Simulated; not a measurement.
# CoS4SnCu2, a composed functional: a self-consistent calculation at fixed positions

Program: an electronic-structure code (development build), plane waves with its own PAW datasets. The cell is a known structure type with other elements put in, then strained and with its atoms displaced. It was generated, and needn't be a real material.

## Input

Lengths are in Å, energies in eV and positions fractional. Keys for the starting density, mixing and convergence are left out.

```yaml
crystal:
  lattice:
    - [0.006403, 5.54446, -0.019417]
    - [5.613943, 0.006403, 0.054174]
    - [2.756098, 2.794814, -5.539069]
  atoms:
    - { symbol: Co, position: [0.975665, 0.955156, 0.053023] }
    - { symbol: S, position: [0.419072, 0.363369, 0.737712] }
    - { symbol: S, position: [0.661184, 0.130074, 0.179343] }
    - { symbol: S, position: [0.843663, 0.905904, 0.747741] }
    - { symbol: S, position: [0.08576, 0.696531, 0.25143] }
    - { symbol: Sn, position: [0.546797, 0.509023, 0.954351] }
    - { symbol: Cu, position: [0.810686, 0.287435, 0.492498] }
    - { symbol: Cu, position: [0.241623, 0.777938, 0.419671] }
kpoints:
  mp_grid: { grid: [4, 4, 3], shift: [0.5, 0.5, 0.5] }
magnetization:
  spin_polarized: false
scf:
  occupations: { method: fermi_dirac }
  lower_state_search: "off"
hamiltonian:
  pseudopotentials: { kind: paw }
  xc: { exchange: { rpw86: 0.75, b88: 0.25 }, correlation: lyp }
basis:
  ecutwfc: 420
```

## Result

- Free energy: -28166.5384 eV per cell, -3520.8173 eV per atom (its zero depends on the PAW datasets)
- Energy extrapolated to zero smearing: -28166.4168 eV per cell
- Valence electrons: 93
- k-points at the start of the run: 24
- Spin: not polarised

Electrons near each atom are the smooth valence density's integral over a sphere (radii in Å: Co 1.39, S 1.32, Sn 1.40, Cu 1.40). The spheres may overlap, only waves up to 11 Å⁻¹ are summed, and the values aren't ionic charges.

| Atom | Electrons |
|---|---|
| Co 1 | 17.26 |
| S 2 | 5.40 |
| S 3 | 5.58 |
| S 4 | 5.44 |
| S 5 | 6.34 |
| Sn 6 | 12.53 |
| Cu 7 | 18.59 |
| Cu 8 | 18.81 |

Long-wave Fourier components of the smooth valence density, as its integral over the cell times exp(-iG·r), in electrons:

| h k l | d, Å | Re | Im |
|---|---|---|---|
| 0 0 1 | 5.556 | -5.42 | -10.5 |
| 0 1 0 | 5.050 | 4.82 | 5.07 |
| 1 0 1 | 4.975 | -12.0 | -5.65 |
| 0 1 1 | 4.971 | 16.6 | -4.37 |
| 1 0 0 | 4.947 | 11.5 | 7.30 |
| 1 1 1 | 3.949 | -4.84 | 3.76 |
| 1 -1 0 | 3.940 | -7.59 | -6.96 |
| 1 -1 1 | 3.242 | 43.3 | 13.9 |
| 1 1 0 | 3.232 | 49.0 | 3.82 |
| 1 1 2 | 3.206 | 44.3 | -8.14 |
| 1 -1 -1 | 3.186 | 49.0 | -18.4 |
| 0 1 -1 | 3.119 | -2.95 | 12.5 |
| 1 0 2 | 3.090 | 21.3 | -1.15 |
| 1 0 -1 | 3.070 | 4.38 | 13.4 |

This state isn't known to be the ground state.
